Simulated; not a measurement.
# BaMg2Li2Si2, r2SCAN: a self-consistent calculation at fixed positions

Program: an electronic-structure code (development build), plane waves with its own PAW datasets. The cell is strained, with displaced atoms. It was generated, and needn't be a real material.

## Input

Lengths are in Å, energies in eV and positions fractional. Keys for the starting density, mixing and convergence are left out.

```yaml
crystal:
  lattice:
    - [2.282616, 3.900036, 0.022765]
    - [-2.440147, 3.990987, -0.140836]
    - [-2.077302, 1.231333, 8.7487]
  atoms:
    - { symbol: Ba, position: [0.010711, 0.913522, 0.990856] }
    - { symbol: Mg, position: [0.935368, 0.272987, 0.592436] }
    - { symbol: Mg, position: [0.119814, 0.715909, 0.400947] }
    - { symbol: Li, position: [0.450119, 0.179435, 0.283137] }
    - { symbol: Li, position: [0.525454, 0.914473, 0.726085] }
    - { symbol: Si, position: [0.733917, 0.465766, 0.258689] }
    - { symbol: Si, position: [0.229315, 0.530228, 0.726266] }
kpoints:
  mp_grid: { grid: [5, 5, 2], shift: [0.5, 0.0, 0.0] }
magnetization:
  spin_polarized: false
scf:
  occupations: { method: fermi_dirac, width: 0.0813 }
  lower_state_search: "off"
hamiltonian:
  pseudopotentials: { kind: paw }
  xc: r2scan
basis:
  ecutwfc: 500
```

## Result

- Free energy: -11507.1307 eV per cell, -1643.8758 eV per atom (its zero depends on the PAW datasets)
- Energy extrapolated to zero smearing: -11507.1237 eV per cell
- Valence electrons: 44
- k-points at the start of the run: 26
- Spin: not polarised

Electrons near each atom are the smooth valence density's integral over a sphere (radii in Å: Ba 1.40, Mg 1.40, Li 1.40, Si 1.40). The spheres may overlap, only waves up to 11 Å⁻¹ are summed, and the values aren't ionic charges.

| Atom | Electrons |
|---|---|
| Ba 1 | 7.37 |
| Mg 2 | 8.90 |
| Mg 3 | 8.87 |
| Li 4 | 2.87 |
| Li 5 | 2.77 |
| Si 6 | 3.17 |
| Si 7 | 3.21 |

Long-wave Fourier components of the smooth valence density, as its integral over the cell times exp(-iG·r), in electrons:

| h k l | d, Å | Re | Im |
|---|---|---|---|
| 0 0 1 | 8.832 | -8.72 | 0.14 |
| 0 0 2 | 4.416 | 2.53 | 0.70 |
| 0 1 1 | 4.019 | 11.6 | 4.70 |
| 0 1 0 | 4.014 | 0.13 | 1.66 |
| 1 0 0 | 3.961 | 14.1 | -2.93 |
| 1 1 0 | 3.915 | 7.95 | 2.40 |
| 1 0 -1 | 3.765 | -3.08 | 0.45 |
| 1 1 1 | 3.750 | 6.37 | 0.64 |
| 1 0 1 | 3.479 | -7.51 | 2.81 |
| 1 1 -1 | 3.429 | -7.10 | 4.28 |
| 0 1 2 | 3.383 | -9.60 | 2.21 |
| 0 1 -1 | 3.373 | 0.76 | 1.20 |
| 1 1 2 | 3.122 | -5.16 | 2.48 |
| 1 0 -2 | 3.116 | 4.20 | 0.44 |

This state isn't known to be the ground state.
